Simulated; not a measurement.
# Ba2Mn2Ge2F2, PBE with spin-orbit coupling: a self-consistent calculation at fixed positions

Program: an electronic-structure code (development build), plane waves with its own PAW datasets. The cell is a known structure type with other elements put in, at an estimated volume. It was generated, and needn't be a real material.

## Input

Lengths are in Å, energies in eV and positions fractional. Keys for the starting density, mixing and convergence are left out.

```yaml
crystal:
  lattice:
    - [4.237014, 0.0, 0.0]
    - [0.0, 4.237014, 0.0]
    - [0.0, 0.0, 9.635314]
  atoms:
    - { symbol: Ba, position: [0.25, 0.25, 0.33343] }
    - { symbol: Ba, position: [0.75, 0.75, 0.66657] }
    - { symbol: Mn, position: [0.25, 0.75, 0.0] }
    - { symbol: Mn, position: [0.75, 0.25, 0.0] }
    - { symbol: Ge, position: [0.75, 0.75, 0.1444] }
    - { symbol: Ge, position: [0.25, 0.25, 0.8556] }
    - { symbol: F, position: [0.25, 0.75, 0.5] }
    - { symbol: F, position: [0.75, 0.25, 0.5] }
kpoints:
  mp_grid: { grid: [4, 4, 2], shift: [0.0, 0.0, 0.0] }
magnetization:
  noncollinear: true
  spin_orbit: true
scf:
  occupations: { method: fermi_dirac, width: 0.1495 }
hamiltonian:
  pseudopotentials: { kind: paw_fr }
  xc: pbe
basis:
  ecutwfc: 420
```

## Result

- Free energy: -29919.2799 eV per cell, -3739.9100 eV per atom (its zero depends on the PAW datasets)
- Energy extrapolated to zero smearing: -29918.9172 eV per cell
- Valence electrons: 92
- k-points at the start of the run: 12
- Spin: spinor wavefunctions, with every site's spin moment under 0.01 μB

Electrons near each atom are the smooth valence density's integral over a sphere (radii in Å: Ba 1.40, Mn 1.40, Ge 1.40, F 0.96). The spheres may overlap, only waves up to 11 Å⁻¹ are summed, and the values aren't ionic charges.

| Atom | Electrons |
|---|---|
| Ba 1 | 7.34 |
| Ba 2 | 7.34 |
| Mn 3 | 14.40 |
| Mn 4 | 14.40 |
| Ge 5 | 13.06 |
| Ge 6 | 13.06 |
| F 7 | 6.70 |
| F 8 | 6.70 |

Long-wave Fourier components of the smooth valence density, as its integral over the cell times exp(-iG·r), in electrons:

| h k l | d, Å | Re | Im |
|---|---|---|---|
| 0 0 1 | 9.635 | 22.8 | 0.00 |
| 0 0 2 | 4.818 | 26.6 | 0.00 |
| 0 1 1 | 3.879 | 8.64 | 0.00 |
| 0 1 -1 | 3.879 | -8.64 | 0.00 |
| 1 0 1 | 3.879 | 8.64 | 0.00 |
| 1 0 -1 | 3.879 | -8.64 | 0.00 |
| 0 0 3 | 3.212 | -0.66 | 0.00 |
| 0 1 2 | 3.182 | 26.0 | 0.00 |
| 0 1 -2 | 3.182 | -26.0 | 0.00 |
| 1 0 2 | 3.182 | 26.0 | 0.00 |
| 1 0 -2 | 3.182 | -26.0 | 0.00 |
| 1 1 0 | 2.996 | 5.52 | 0.00 |
| 1 -1 0 | 2.996 | -5.52 | 0.00 |
| 1 1 1 | 2.861 | 0.89 | 0.00 |

A later search on this cell and these settings reached a state 190 meV per atom lower, so the state above isn't the ground state.
